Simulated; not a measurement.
# CoMnSbFe, LDA: a self-consistent calculation at fixed positions

Program: an electronic-structure code (development build), plane waves with its own PAW datasets. The cell is a known structure type with other elements put in, at an estimated volume. It was generated, and needn't be a real material.

## Input

Lengths are in Å, energies in eV and positions fractional. Keys for the starting density, mixing and convergence are left out.

```yaml
crystal:
  lattice:
    - [3.88691512, 0.0, 0.0]
    - [0.0, 3.88691512, 0.0]
    - [0.0, 0.0, 3.88691512]
  atoms:
    - { symbol: Co, position: [0.0, 0.0, 0.0], spin: 2.43, spin_axis: [0.54587, 0.50972, -0.66499] }
    - { symbol: Mn, position: [0.0, 0.5, 0.5], spin: 3.65, spin_axis: [-0.95668, 0.22308, -0.18708] }
    - { symbol: Sb, position: [0.5, 0.0, 0.5] }
    - { symbol: Fe, position: [0.5, 0.5, 0.0], spin: 3.25, spin_axis: [0.05131, -0.71215, 0.70015] }
kpoints:
  mp_grid: { grid: [5, 5, 5], shift: [0.0, 0.0, 0.0] }
magnetization:
  noncollinear: true
  spin_orbit: false
scf:
  occupations: { method: fermi_dirac }
hamiltonian:
  pseudopotentials: { kind: paw }
  xc: lda
basis:
  ecutwfc: 420
```

## Result

The moments were held by a constraint that the input above leaves out: spin_locking {"lock_directions": true}.

- Free energy: -19658.6100 eV per cell, -4914.6525 eV per atom (its zero depends on the PAW datasets)
- Energy extrapolated to zero smearing: -19658.5025 eV per cell
- Valence electrons: 63
- k-points at the start of the run: 27
- Spin: spinor wavefunctions
- Total spin moment of the cell: about (-2.7, -0.8, 0.9) μB

Electrons near each atom are the smooth valence density's integral over a sphere (radii in Å: Co 1.39, Mn 1.40, Sb 1.40, Fe 1.40). The spheres may overlap, only waves up to 11 Å⁻¹ are summed, and the values aren't ionic charges. The spin moments are the program's own, under a smooth weight round each atom that overlaps its neighbours', so an atom can show some of a neighbour's spin and they needn't add up to the total.

| Atom | Electrons | Spin moment (x, y, z), μB |
|---|---|---|
| Co 1 | 16.70 | -0.02, 0.00, 0.00 |
| Mn 2 | 14.45 | -2.64, 0.61, -0.51 |
| Sb 3 | 13.35 | 0.02, 0.00, 0.00 |
| Fe 4 | 15.62 | 0.09, -1.39, 1.36 |

Long-wave Fourier components of the smooth valence density, as its integral over the cell times exp(-iG·r), in electrons:

| h k l | d, Å | Re | Im |
|---|---|---|---|
| 0 0 1 | 3.887 | 4.57 | 0.00 |
| 0 1 0 | 3.887 | -0.11 | 0.00 |
| 1 0 0 | 3.887 | 2.43 | 0.00 |
| 0 1 1 | 2.748 | 2.76 | 0.00 |
| 0 1 -1 | 2.748 | 2.76 | 0.00 |
| 1 0 1 | 2.748 | -0.37 | 0.00 |
| 1 0 -1 | 2.748 | -0.37 | 0.00 |
| 1 1 0 | 2.748 | 4.81 | 0.00 |
| 1 -1 0 | 2.748 | 4.81 | 0.00 |
| 1 1 1 | 2.244 | 34.8 | 0.00 |
| 1 1 -1 | 2.244 | 34.8 | 0.00 |
| 1 -1 1 | 2.244 | 34.8 | 0.00 |
| 1 -1 -1 | 2.244 | 34.8 | 0.00 |
| 0 0 2 | 1.944 | 30.3 | 0.00 |
